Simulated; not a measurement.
# Na2O2C2N2, r2SCAN: a self-consistent calculation at fixed positions

Program: an electronic-structure code (development build), plane waves with its own PAW datasets. The cell is disordered. It was generated, and needn't be a real material.

## Input

Lengths are in Å, energies in eV and positions fractional. Keys for the starting density, mixing and convergence are left out.

```yaml
crystal:
  lattice:
    - [5.303899, -0.749842, 0.897266]
    - [0.337346, 3.71426, -3.888509]
    - [-1.028333, 1.7459, 3.769117]
  atoms:
    - { symbol: Na, position: [0.413081, 0.440405, 0.829196] }
    - { symbol: Na, position: [0.676189, 0.093313, 0.216926] }
    - { symbol: O, position: [0.10259, 0.979104, 0.41852] }
    - { symbol: O, position: [0.029128, 0.885059, 0.932038] }
    - { symbol: C, position: [0.740073, 0.753515, 0.52867] }
    - { symbol: C, position: [0.354659, 0.762406, 0.489693] }
    - { symbol: "N", position: [0.125641, 0.36461, 0.24041] }
    - { symbol: "N", position: [0.928029, 0.412244, 0.849307] }
kpoints:
  mp_grid: { grid: [4, 4, 5], shift: [0.0, 0.5, 0.5] }
magnetization:
  spin_polarized: false
scf:
  occupations: { method: fermi_dirac, width: 0.1269 }
  lower_state_search: "off"
hamiltonian:
  pseudopotentials: { kind: paw }
  xc: r2scan
basis:
  ecutwfc: 500
```

## Result

- Free energy: -5364.6854 eV per cell, -670.5857 eV per atom (its zero depends on the PAW datasets)
- Energy extrapolated to zero smearing: -5364.5595 eV per cell
- Valence electrons: 48
- k-points at the start of the run: 40
- Spin: not polarised

Electrons near each atom are the smooth valence density's integral over a sphere (radii in Å: Na 1.40, O 0.95, C 1.06, N 1.02). The spheres may overlap, only waves up to 11 Å⁻¹ are summed, and the values aren't ionic charges.

| Atom | Electrons |
|---|---|
| Na 1 | 8.25 |
| Na 2 | 8.22 |
| O 3 | 5.27 |
| O 4 | 5.24 |
| C 5 | 3.00 |
| C 6 | 3.06 |
| N 7 | 4.24 |
| N 8 | 4.20 |

Long-wave Fourier components of the smooth valence density, as its integral over the cell times exp(-iG·r), in electrons:

| h k l | d, Å | Re | Im |
|---|---|---|---|
| 1 0 0 | 5.236 | 4.36 | -1.86 |
| 0 1 0 | 4.878 | 2.33 | -2.04 |
| 1 -1 0 | 4.053 | 4.36 | 3.63 |
| 0 1 -1 | 3.889 | -1.05 | 6.47 |
| 0 0 1 | 3.879 | 2.19 | -1.44 |
| 1 0 -1 | 3.508 | -2.82 | 3.49 |
| 1 1 0 | 3.225 | 6.88 | 7.42 |
| 1 1 -1 | 3.185 | -0.31 | 4.06 |
| 1 -1 1 | 3.062 | 4.73 | 8.29 |
| 1 0 1 | 2.833 | 4.80 | -0.51 |
| 2 0 0 | 2.618 | 3.19 | -3.68 |
| 1 -1 -1 | 2.599 | -4.87 | -8.29 |
| 0 2 -1 | 2.583 | 13.7 | 3.52 |
| 0 1 1 | 2.575 | -7.23 | -15.2 |

This state isn't known to be the ground state.
